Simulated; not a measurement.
# Zn4Na4Sb3, PBEsol: a self-consistent calculation at fixed positions

Program: an electronic-structure code (development build), plane waves with its own PAW datasets. The cell is a crystal's, with a point defect. It was generated, and needn't be a real material.

## Input

Lengths are in Å, energies in eV and positions fractional. Keys for the starting density, mixing and convergence are left out.

```yaml
crystal:
  lattice:
    - [8.678008, 0.051046, 0.234501]
    - [0.025523, 4.352472, -0.072551]
    - [0.197794, -0.122389, 7.507052]
  atoms:
    - { symbol: Zn, position: [0.402515, 0.177112, 0.511536] }
    - { symbol: Zn, position: [0.854096, 0.250749, 0.500575] }
    - { symbol: Zn, position: [0.108552, 0.7262, 0.523945] }
    - { symbol: Zn, position: [0.631606, 0.76467, 0.503545] }
    - { symbol: Na, position: [0.093583, 0.235854, 0.186621] }
    - { symbol: Na, position: [0.622041, 0.25388, 0.162679] }
    - { symbol: Na, position: [0.402829, 0.795776, 0.84368] }
    - { symbol: Na, position: [0.898498, 0.707029, 0.826477] }
    - { symbol: Sb, position: [0.115902, 0.311808, 0.713108] }
    - { symbol: Sb, position: [0.369268, 0.764649, 0.226768] }
    - { symbol: Sb, position: [0.852971, 0.725492, 0.247122] }
kpoints:
  mp_grid: { grid: [2, 4, 3], shift: [0.5, 0.0, 0.0] }
magnetization:
  spin_polarized: false
scf:
  occupations: { method: fermi_dirac }
  lower_state_search: "off"
hamiltonian:
  pseudopotentials: { kind: paw }
  xc: pbesol
basis:
  ecutwfc: 420
```

## Result

- Free energy: -38251.2526 eV per cell, -3477.3866 eV per atom (its zero depends on the PAW datasets)
- Energy extrapolated to zero smearing: -38251.1783 eV per cell
- Valence electrons: 129
- k-points at the start of the run: 12
- Spin: not polarised

Electrons near each atom are the smooth valence density's integral over a sphere (radii in Å: Zn 1.40, Na 1.40, Sb 1.40). The spheres may overlap, only waves up to 11 Å⁻¹ are summed, and the values aren't ionic charges.

| Atom | Electrons |
|---|---|
| Zn 1 | 11.02 |
| Zn 2 | 11.05 |
| Zn 3 | 11.29 |
| Zn 4 | 11.10 |
| Na 5 | 8.30 |
| Na 6 | 8.31 |
| Na 7 | 8.27 |
| Na 8 | 8.36 |
| Sb 9 | 13.26 |
| Sb 10 | 13.11 |
| Sb 11 | 13.19 |

Long-wave Fourier components of the smooth valence density, as its integral over the cell times exp(-iG·r), in electrons:

| h k l | d, Å | Re | Im |
|---|---|---|---|
| 1 0 0 | 8.668 | 8.83 | -3.31 |
| 0 0 1 | 7.496 | -29.5 | -11.6 |
| 1 0 1 | 5.827 | 7.59 | 7.66 |
| 1 0 -1 | 5.525 | -13.5 | -11.6 |
| 0 1 0 | 4.350 | -0.66 | 12.5 |
| 2 0 0 | 4.334 | 7.37 | 10.1 |
| 1 1 0 | 3.909 | -17.3 | -10.2 |
| 1 -1 0 | 3.868 | -7.70 | 4.04 |
| 2 0 1 | 3.842 | 9.13 | 11.9 |
| 0 1 -1 | 3.818 | -6.96 | 7.37 |
| 0 0 2 | 3.748 | -8.35 | -11.9 |
| 0 1 1 | 3.709 | 2.33 | 0.19 |
| 2 0 -1 | 3.668 | -6.06 | -1.08 |
| 1 -1 1 | 3.515 | -4.18 | 1.14 |

This state isn't known to be the ground state.
